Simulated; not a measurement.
# GaO2Cu, B3LYP: a self-consistent calculation at fixed positions

Program: an electronic-structure code (development build), plane waves with its own PAW datasets. The cell is strained, with displaced atoms. It was generated, and needn't be a real material.

## Input

Lengths are in Å, energies in eV and positions fractional. Keys for the starting density, mixing and convergence are left out.

```yaml
crystal:
  lattice:
    - [0.785996, -1.341277, -2.628823]
    - [0.017557, 1.588994, -2.64963]
    - [5.219165, 1.351348, 2.594493]
  atoms:
    - { symbol: Ga, position: [0.49428, 0.524075, 0.507867] }
    - { symbol: O, position: [0.113867, 0.077147, 0.327348] }
    - { symbol: O, position: [0.904334, 0.848464, 0.68232] }
    - { symbol: Cu, position: [0.995516, 0.998396, 0.996399], spin: 1.0 }
kpoints:
  mp_grid: { grid: [4, 4, 2], shift: [0, 0, 0] }
magnetization:
  spin_polarized: true
scf:
  occupations: { method: fermi_dirac }
hamiltonian:
  pseudopotentials: { kind: paw }
  xc: b3lyp
basis:
  ecutwfc: 420
```

## Result

The hybrid ran on the mesh above. Its free energy and density were then corrected to a 7×7×3 mesh, by adding the change that a BLYP run showed between the two meshes.

- Free energy: -11563.2814 eV per cell, -2890.8203 eV per atom (its zero depends on the PAW datasets)
- Valence electrons: 44
- k-points at the start of the run: 20
- Spin: collinear, with every site's spin moment under 0.01 μB

Electrons near each atom are the smooth valence density's integral over a sphere (radii in Å: Ga 1.40, O 0.95, Cu 1.40). The spheres may overlap, only waves up to 11 Å⁻¹ are summed, and the values aren't ionic charges.

| Atom | Electrons |
|---|---|
| Ga 1 | 12.65 |
| O 2 | 5.77 |
| O 3 | 5.82 |
| Cu 4 | 18.96 |

Long-wave Fourier components of the smooth valence density, as the integral over the cell of the density times exp(-iG·r), in electrons:

| h k l | d, Å | Re | Im |
|---|---|---|---|
| 0 0 1 | 5.732 | 1.18 | 1.09 |
| 0 0 2 | 2.866 | 17.7 | 0.12 |
| 1 1 -1 | 2.636 | 11.7 | 2.12 |
| 0 1 0 | 2.621 | 11.4 | 2.84 |
| 1 0 0 | 2.593 | 11.7 | -0.28 |
| 1 1 0 | 2.560 | 23.1 | -0.14 |
| 0 1 -1 | 2.530 | 23.5 | -0.45 |
| 1 0 -1 | 2.501 | 23.0 | 0.71 |
| 0 1 1 | 2.260 | 13.6 | -2.45 |
| 1 1 -2 | 2.258 | 14.0 | -1.73 |
| 1 0 1 | 2.245 | 13.7 | 1.10 |
| 1 1 1 | 2.122 | -1.56 | 1.01 |
| 0 1 -2 | 2.095 | -1.47 | -1.89 |
| 1 0 -2 | 2.077 | -1.55 | -1.20 |

This state isn't known to be the ground state.
